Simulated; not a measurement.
# Ca4C6Ba2H2, PBE: a self-consistent calculation at fixed positions

Program: an electronic-structure code (development build), plane waves with its own PAW datasets. The cell is a known structure type with other elements put in, then strained and with its atoms displaced. It was generated, and needn't be a real material.

## Input

Lengths are in Å, energies in eV and positions fractional. Keys for the starting density, mixing and convergence are left out.

```yaml
crystal:
  lattice:
    - [7.374219, 0.024396, -0.005355]
    - [0.024396, 7.442959, 0.014193]
    - [-0.002944, 0.007804, 4.087236]
  atoms:
    - { symbol: Ca, position: [0.192784, 0.680666, 0.523026] }
    - { symbol: Ca, position: [0.322163, 0.182532, 0.497403] }
    - { symbol: Ca, position: [0.823995, 0.314608, 0.480498] }
    - { symbol: Ca, position: [0.678491, 0.813836, 0.499632] }
    - { symbol: C, position: [0.635403, 0.142363, 0.995523] }
    - { symbol: C, position: [0.853154, 0.64586, 0.006756] }
    - { symbol: C, position: [0.35842, 0.865556, 0.002185] }
    - { symbol: C, position: [0.136635, 0.350743, 0.994467] }
    - { symbol: C, position: [0.996364, 0.502214, 0.990995] }
    - { symbol: C, position: [0.493221, 0.988418, 0.001671] }
    - { symbol: Ba, position: [0.995212, 0.996589, 0.999764] }
    - { symbol: Ba, position: [0.501581, 0.502856, 0.000975] }
    - { symbol: H, position: [0.997329, 0.001374, 0.508303] }
    - { symbol: H, position: [0.508009, 0.493995, 0.497179] }
kpoints:
  mp_grid: { grid: [3, 3, 5], shift: [0.5, 0.0, 0.0] }
magnetization:
  spin_polarized: false
scf:
  occupations: { method: fermi_dirac }
  lower_state_search: "off"
hamiltonian:
  pseudopotentials: { kind: paw }
  xc: pbe
basis:
  ecutwfc: 420
```

## Result

- Free energy: -20698.9323 eV per cell, -1478.4952 eV per atom (its zero depends on the PAW datasets)
- Energy extrapolated to zero smearing: -20698.8639 eV per cell
- Valence electrons: 86
- k-points at the start of the run: 23
- Spin: not polarised

Electrons near each atom are the smooth valence density's integral over a sphere (radii in Å: Ca 1.40, C 1.06, Ba 1.40, H 0.66). The spheres may overlap, only waves up to 11 Å⁻¹ are summed, and the values aren't ionic charges.

| Atom | Electrons |
|---|---|
| Ca 1 | 8.46 |
| Ca 2 | 8.45 |
| Ca 3 | 8.45 |
| Ca 4 | 8.47 |
| C 5 | 3.68 |
| C 6 | 3.77 |
| C 7 | 4.03 |
| C 8 | 3.72 |
| C 9 | 4.00 |
| C 10 | 4.22 |
| Ba 11 | 7.67 |
| Ba 12 | 7.68 |
| H 13 | 0.74 |
| H 14 | 0.74 |

Long-wave Fourier components of the smooth valence density, as its integral over the cell times exp(-iG·r), in electrons:

| h k l | d, Å | Re | Im |
|---|---|---|---|
| 0 1 0 | 7.443 | 0.20 | 0.36 |
| 1 0 0 | 7.374 | -0.76 | 0.06 |
| 1 1 0 | 5.256 | -1.81 | -1.05 |
| 1 -1 0 | 5.221 | -1.64 | 0.70 |
| 0 0 1 | 4.087 | -0.47 | 0.19 |
| 0 2 0 | 3.721 | -3.42 | -0.07 |
| 2 0 0 | 3.687 | -2.33 | 1.33 |
| 0 1 1 | 3.588 | -1.04 | 0.20 |
| 1 0 -1 | 3.577 | -1.19 | 0.07 |
| 0 1 -1 | 3.577 | 1.73 | 0.58 |
| 1 0 1 | 3.573 | 1.98 | 0.58 |
| 1 2 0 | 3.331 | -8.07 | 0.21 |
| 1 -2 0 | 3.313 | 8.12 | -0.64 |
| 2 1 0 | 3.313 | 8.83 | -0.48 |

This state isn't known to be the ground state.
